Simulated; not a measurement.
# Sm2Pt2K2O6, BLYP: a self-consistent calculation at fixed positions

Program: an electronic-structure code (development build), plane waves with its own PAW datasets. The cell is a known structure type with other elements put in, at an estimated volume. It was generated, and needn't be a real material.

## Input

Lengths are in Å, energies in eV and positions fractional. Keys for the starting density, mixing and convergence are left out.

```yaml
crystal:
  lattice:
    - [0.0, 3.907679, 0.0]
    - [6.516694, -1.953839, 0.0]
    - [1.850927, 0.0, -7.063357]
  atoms:
    - { symbol: Sm, position: [0.65042, 0.30084, 0.92179] }
    - { symbol: Sm, position: [0.34958, 0.69916, 0.07821] }
    - { symbol: Pt, position: [0.00683, 0.01366, 0.22095] }
    - { symbol: Pt, position: [0.99317, 0.98634, 0.77905] }
    - { symbol: K, position: [0.35682, 0.71364, 0.5643] }
    - { symbol: K, position: [0.64318, 0.28636, 0.4357] }
    - { symbol: O, position: [0.8305, 0.661, 0.8701] }
    - { symbol: O, position: [0.1695, 0.339, 0.1299] }
    - { symbol: O, position: [0.4943, 0.9886, 0.804] }
    - { symbol: O, position: [0.5057, 0.0114, 0.196] }
    - { symbol: O, position: [0.1525, 0.305, 0.7239] }
    - { symbol: O, position: [0.8475, 0.695, 0.2761] }
kpoints:
  mp_grid: { grid: [5, 3, 3], shift: [0.0, 0.5, 0.0] }
magnetization:
  spin_polarized: false
scf:
  occupations: { method: fermi_dirac }
  lower_state_search: "off"
hamiltonian:
  pseudopotentials: { kind: paw }
  xc: blyp
basis:
  ecutwfc: 420
```

## Result

- Free energy: -48131.0869 eV per cell, -4010.9239 eV per atom (its zero depends on the PAW datasets)
- Energy extrapolated to zero smearing: -48130.5536 eV per cell
- Valence electrons: 122
- k-points at the start of the run: 23
- Spin: not polarised

Electrons near each atom are the smooth valence density's integral over a sphere (radii in Å: Sm 1.40, Pt 1.40, K 1.40, O 0.95). The spheres may overlap, only waves up to 11 Å⁻¹ are summed, and the values aren't ionic charges.

| Atom | Electrons |
|---|---|
| Sm 1 | 13.78 |
| Sm 2 | 13.78 |
| Pt 3 | 17.43 |
| Pt 4 | 17.43 |
| K 5 | 7.90 |
| K 6 | 7.90 |
| O 7 | 5.69 |
| O 8 | 5.69 |
| O 9 | 5.82 |
| O 10 | 5.82 |
| O 11 | 5.67 |
| O 12 | 5.67 |

Long-wave Fourier components of the smooth valence density, as its integral over the cell times exp(-iG·r), in electrons:

| h k l | d, Å | Re | Im |
|---|---|---|---|
| 0 0 1 | 7.063 | 25.8 | 0.00 |
| 0 1 0 | 6.304 | 21.1 | 0.00 |
| 0 1 1 | 5.438 | 7.71 | 0.00 |
| 0 1 -1 | 4.204 | -3.89 | 0.00 |
| 1 0 0 | 3.732 | 6.66 | 0.00 |
| 1 -1 0 | 3.732 | 6.66 | 0.00 |
| 0 0 2 | 3.532 | -21.2 | 0.00 |
| 0 1 2 | 3.480 | -20.5 | 0.00 |
| 1 0 1 | 3.407 | -3.17 | 0.00 |
| 1 -1 -1 | 3.407 | -3.17 | 0.00 |
| 1 0 -1 | 3.202 | 2.56 | 0.00 |
| 1 -1 1 | 3.202 | 2.56 | 0.00 |
| 0 2 1 | 3.196 | -6.89 | 0.00 |
| 0 2 0 | 3.152 | -3.88 | 0.00 |

A later search on this cell and these settings reached a state 3.8 meV per atom lower, so the state above isn't the ground state.
